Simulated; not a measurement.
# Ag2As4Ce2, PBE +U: a self-consistent calculation at fixed positions

Program: an electronic-structure code (development build), plane waves with its own PAW datasets. The cell is strained, with displaced atoms. It was generated, and needn't be a real material.

## Input

Lengths are in Å, energies in eV and positions fractional. Keys for the starting density, mixing and convergence are left out.

```yaml
crystal:
  lattice:
    - [4.151451, 0.072151, -0.084767]
    - [0.072151, 4.231536, -0.002657]
    - [-0.218819, -0.006858, 10.540757]
  atoms:
    - { symbol: Ag, position: [0.738961, 0.267309, 0.01589] }
    - { symbol: Ag, position: [0.245056, 0.732274, 0.012147] }
    - { symbol: As, position: [0.232769, 0.243392, 0.180142] }
    - { symbol: As, position: [0.742802, 0.738426, 0.826038] }
    - { symbol: Ce, position: [0.231474, 0.241528, 0.736893], spin: 1.0 }
    - { symbol: Ce, position: [0.724154, 0.755169, 0.271977], spin: 1.0 }
    - { symbol: As, position: [0.739688, 0.276059, 0.494462] }
    - { symbol: As, position: [0.220959, 0.747042, 0.498391] }
kpoints:
  mp_grid: { grid: [4, 4, 2], shift: [0.5, 0.5, 0.0] }
magnetization:
  spin_polarized: true
scf:
  occupations: { method: fermi_dirac, width: 0.0142 }
hamiltonian:
  pseudopotentials: { kind: paw }
  xc: pbe
  hubbard:
    projectors: all-electron-ortho-atomic
    sites: [{ species: Ce, l: f, u_eff: 5.0 }]
basis:
  ecutwfc: 420
```

## Result

- Free energy: -47761.2143 eV per cell, -5970.1518 eV per atom (its zero depends on the PAW datasets)
- Energy extrapolated to zero smearing: -47761.2128 eV per cell
- Valence electrons: 122
- k-points at the start of the run: 16
- Spin: collinear
- Total spin moment of the cell: about 2.0 μB

Electrons near each atom are the smooth valence density's integral over a sphere (radii in Å: Ag 1.40, As 1.40, Ce 1.40). The spheres may overlap, only waves up to 11 Å⁻¹ are summed, and the values aren't ionic charges. The spin moments are the program's own, from other spheres that don't overlap.

| Atom | Electrons | Spin moment, μB |
|---|---|---|
| Ag 1 | 18.10 | -0.01 |
| Ag 2 | 18.08 | -0.01 |
| As 3 | 14.13 | -0.01 |
| As 4 | 14.05 | -0.02 |
| Ce 5 | 9.26 | 0.98 |
| Ce 6 | 9.31 | 0.98 |
| As 7 | 13.86 | -0.01 |
| As 8 | 13.85 | -0.02 |

Long-wave Fourier components of the smooth valence density, as its integral over the cell times exp(-iG·r), in electrons:

| h k l | d, Å | Re | Im |
|---|---|---|---|
| 0 0 1 | 10.534 | 18.0 | -4.05 |
| 0 0 2 | 5.267 | 25.9 | -3.06 |
| 0 1 0 | 4.230 | -5.32 | 0.18 |
| 1 0 0 | 4.147 | 1.24 | 0.19 |
| 0 1 -1 | 3.925 | 7.24 | 0.61 |
| 0 1 1 | 3.925 | -9.96 | -0.80 |
| 1 0 -1 | 3.914 | 5.87 | -0.42 |
| 1 0 1 | 3.806 | -9.12 | 0.10 |
| 0 0 3 | 3.511 | -12.9 | -7.82 |
| 1 0 -2 | 3.325 | 19.7 | 2.27 |
| 0 1 -2 | 3.298 | 14.2 | 1.65 |
| 0 1 2 | 3.298 | -24.4 | 0.46 |
| 1 0 2 | 3.195 | -18.1 | -0.70 |
| 1 1 0 | 3.013 | 16.1 | -1.76 |

This state isn't known to be the ground state. An open f shell has many self-consistent states, and a run often ends in a higher one.
